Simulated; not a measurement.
# PbLa, r2SCAN: a self-consistent calculation at fixed positions

Program: an electronic-structure code (development build), plane waves with its own PAW datasets. The cell is a known structure type with other elements put in, then strained and with its atoms displaced. It was generated, and needn't be a real material.

## Input

Lengths are in Å, energies in eV and positions fractional. Keys for the starting density, mixing and convergence are left out.

```yaml
crystal:
  lattice:
    - [4.122846, 0.046837, -0.010671]
    - [0.046837, 4.008876, -0.068154]
    - [-0.010671, -0.068154, 4.08828]
  atoms:
    - { symbol: Pb, position: [0.993984, 0.03327, 0.984719] }
    - { symbol: La, position: [0.556749, 0.494193, 0.579029] }
kpoints:
  mp_grid: { grid: [5, 5, 5], shift: [0.0, 0.0, 0.0] }
magnetization:
  spin_polarized: false
scf:
  occupations: { method: fermi_dirac }
  lower_state_search: "off"
hamiltonian:
  pseudopotentials: { kind: paw }
  xc: r2scan
basis:
  ecutwfc: 500
```

## Result

- Free energy: -18186.6370 eV per cell, -9093.3185 eV per atom (its zero depends on the PAW datasets)
- Energy extrapolated to zero smearing: -18186.6030 eV per cell
- Valence electrons: 25
- k-points at the start of the run: 63
- Spin: not polarised

Electrons near each atom are the smooth valence density's integral over a sphere (radii in Å: Pb 1.40, La 1.40). The spheres may overlap, only waves up to 11 Å⁻¹ are summed, and the values aren't ionic charges.

| Atom | Electrons |
|---|---|
| Pb 1 | 12.17 |
| La 2 | 8.18 |

Long-wave Fourier components of the smooth valence density, as its integral over the cell times exp(-iG·r), in electrons:

| h k l | d, Å | Re | Im |
|---|---|---|---|
| 1 0 0 | 4.122 | 4.21 | 2.52 |
| 0 0 1 | 4.087 | 4.52 | 3.85 |
| 0 1 0 | 4.006 | 3.63 | -2.25 |
| 0 1 -1 | 2.910 | 10.1 | -0.27 |
| 1 0 -1 | 2.909 | 10.9 | 0.11 |
| 1 1 0 | 2.906 | 10.7 | -2.40 |
| 1 0 1 | 2.895 | 9.55 | -1.84 |
| 1 -1 0 | 2.841 | 10.1 | 0.34 |
| 0 1 1 | 2.814 | 10.1 | -2.35 |
| 1 1 -1 | 2.400 | 2.90 | -1.92 |
| 1 -1 1 | 2.355 | 3.49 | 3.74 |
| 1 1 1 | 2.338 | 3.68 | 1.35 |
| 1 -1 -1 | 2.310 | 2.89 | 0.55 |
| 2 0 0 | 2.061 | 5.60 | -0.71 |

This state isn't known to be the ground state.
